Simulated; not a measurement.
# F6AgSn, r2SCAN: a self-consistent calculation at fixed positions

Program: an electronic-structure code (development build), plane waves with its own PAW datasets. The cell is strained, with displaced atoms. It was generated, and needn't be a real material.

## Input

Lengths are in Å, energies in eV and positions fractional. Keys for the starting density, mixing and convergence are left out.

```yaml
crystal:
  lattice:
    - [5.266411, -0.04815, -0.004069]
    - [-2.60198, 4.649386, -0.077939]
    - [0.091196, -2.844772, 5.042039]
  atoms:
    - { symbol: F, position: [0.253516, 0.865073, 0.74481] }
    - { symbol: F, position: [0.746568, 0.142151, 0.265241] }
    - { symbol: F, position: [0.594764, 0.449373, 0.729582] }
    - { symbol: F, position: [0.431855, 0.565682, 0.275363] }
    - { symbol: F, position: [0.869642, 0.128178, 0.728948] }
    - { symbol: F, position: [0.12793, 0.86517, 0.257816] }
    - { symbol: Ag, position: [0.010932, 0.024241, 0.011988] }
    - { symbol: Sn, position: [0.516869, 0.017903, 0.498355] }
kpoints:
  mp_grid: { grid: [4, 5, 4], shift: [0.5, 0.0, 0.0] }
magnetization:
  spin_polarized: false
scf:
  occupations: { method: fermi_dirac, width: 0.0696 }
  lower_state_search: "off"
hamiltonian:
  pseudopotentials: { kind: paw }
  xc: r2scan
basis:
  ecutwfc: 500
```

## Result

- Free energy: -18500.5676 eV per cell, -2312.5709 eV per atom (its zero depends on the PAW datasets)
- Energy extrapolated to zero smearing: -18500.5231 eV per cell
- Valence electrons: 75
- k-points at the start of the run: 40
- Spin: not polarised

Electrons near each atom are the smooth valence density's integral over a sphere (radii in Å: F 0.96, Ag 1.40, Sn 1.40). The spheres may overlap, only waves up to 11 Å⁻¹ are summed, and the values aren't ionic charges.

| Atom | Electrons |
|---|---|
| F 1 | 6.69 |
| F 2 | 6.78 |
| F 3 | 6.77 |
| F 4 | 6.74 |
| F 5 | 6.74 |
| F 6 | 6.71 |
| Ag 7 | 17.79 |
| Sn 8 | 12.87 |

Long-wave Fourier components of the smooth valence density, as its integral over the cell times exp(-iG·r), in electrons:

| h k l | d, Å | Re | Im |
|---|---|---|---|
| 0 0 1 | 4.992 | 1.26 | -1.28 |
| 1 0 0 | 4.412 | 2.53 | 1.00 |
| 0 1 -1 | 4.380 | 1.41 | 0.43 |
| 1 -1 0 | 4.377 | 2.50 | 0.69 |
| 0 1 0 | 3.990 | 28.6 | -2.73 |
| 1 -1 1 | 3.914 | 28.3 | -0.58 |
| 1 0 -1 | 3.844 | 27.0 | -2.16 |
| 1 0 1 | 2.945 | 18.5 | -2.91 |
| 1 -1 -1 | 2.894 | 15.1 | 1.18 |
| 0 1 -2 | 2.867 | 16.9 | -1.17 |
| 1 -2 1 | 2.664 | 2.45 | 2.77 |
| 1 1 -1 | 2.657 | 7.22 | -3.02 |
| 2 -1 0 | 2.633 | 2.77 | -0.43 |
| 0 1 1 | 2.550 | 7.34 | -1.24 |

This state isn't known to be the ground state.
